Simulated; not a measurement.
# Ca2Si2I2, PBE: a self-consistent calculation at fixed positions

Program: an electronic-structure code (development build), plane waves with its own PAW datasets. The cell is a known structure type with other elements put in, at an estimated volume. It was generated, and needn't be a real material.

## Input

Lengths are in Å, energies in eV and positions fractional. Keys for the starting density, mixing and convergence are left out.

```yaml
crystal:
  lattice:
    - [4.247849, 0.0, 0.0]
    - [0.0, 4.247849, 0.0]
    - [0.0, 0.0, 9.329408]
  atoms:
    - { symbol: Ca, position: [0.0, 0.5, 0.16] }
    - { symbol: Ca, position: [0.5, 0.0, 0.84] }
    - { symbol: Si, position: [0.0, 0.0, 0.0] }
    - { symbol: Si, position: [0.5, 0.5, 0.0] }
    - { symbol: I, position: [0.0, 0.5, 0.675] }
    - { symbol: I, position: [0.5, 0.0, 0.325] }
kpoints:
  mp_grid: { grid: [4, 4, 2], shift: [0.5, 0.5, 0.0] }
magnetization:
  spin_polarized: false
scf:
  occupations: { method: fermi_dirac }
  lower_state_search: "off"
hamiltonian:
  pseudopotentials: { kind: paw }
  xc: pbe
basis:
  ecutwfc: 420
```

## Result

- Free energy: -19931.1505 eV per cell, -3321.8584 eV per atom (its zero depends on the PAW datasets)
- Energy extrapolated to zero smearing: -19931.0448 eV per cell
- Valence electrons: 62
- k-points at the start of the run: 6
- Spin: not polarised

Electrons near each atom are the smooth valence density's integral over a sphere (radii in Å: Ca 1.40, Si 1.40, I 1.40). The spheres may overlap, only waves up to 11 Å⁻¹ are summed, and the values aren't ionic charges.

| Atom | Electrons |
|---|---|
| Ca 1 | 8.79 |
| Ca 2 | 8.79 |
| Si 3 | 3.26 |
| Si 4 | 3.26 |
| I 5 | 15.07 |
| I 6 | 15.07 |

Long-wave Fourier components of the smooth valence density, as its integral over the cell times exp(-iG·r), in electrons:

| h k l | d, Å | Re | Im |
|---|---|---|---|
| 0 0 1 | 9.329 | 2.42 | 0.00 |
| 0 0 2 | 4.665 | -17.2 | 0.00 |
| 0 1 1 | 3.866 | 0.00 | -10.4 |
| 0 1 -1 | 3.866 | 0.00 | 10.4 |
| 1 0 1 | 3.866 | 0.00 | 10.4 |
| 1 0 -1 | 3.866 | 0.00 | -10.4 |
| 0 1 2 | 3.141 | 0.00 | 27.6 |
| 0 1 -2 | 3.141 | 0.00 | -27.6 |
| 1 0 2 | 3.141 | 0.00 | -27.6 |
| 1 0 -2 | 3.141 | 0.00 | 27.6 |
| 0 0 3 | 3.110 | 11.3 | 0.00 |
| 1 1 0 | 3.004 | -29.3 | 0.00 |
| 1 -1 0 | 3.004 | -29.3 | 0.00 |
| 1 1 1 | 2.859 | 4.71 | 0.00 |

This state isn't known to be the ground state.
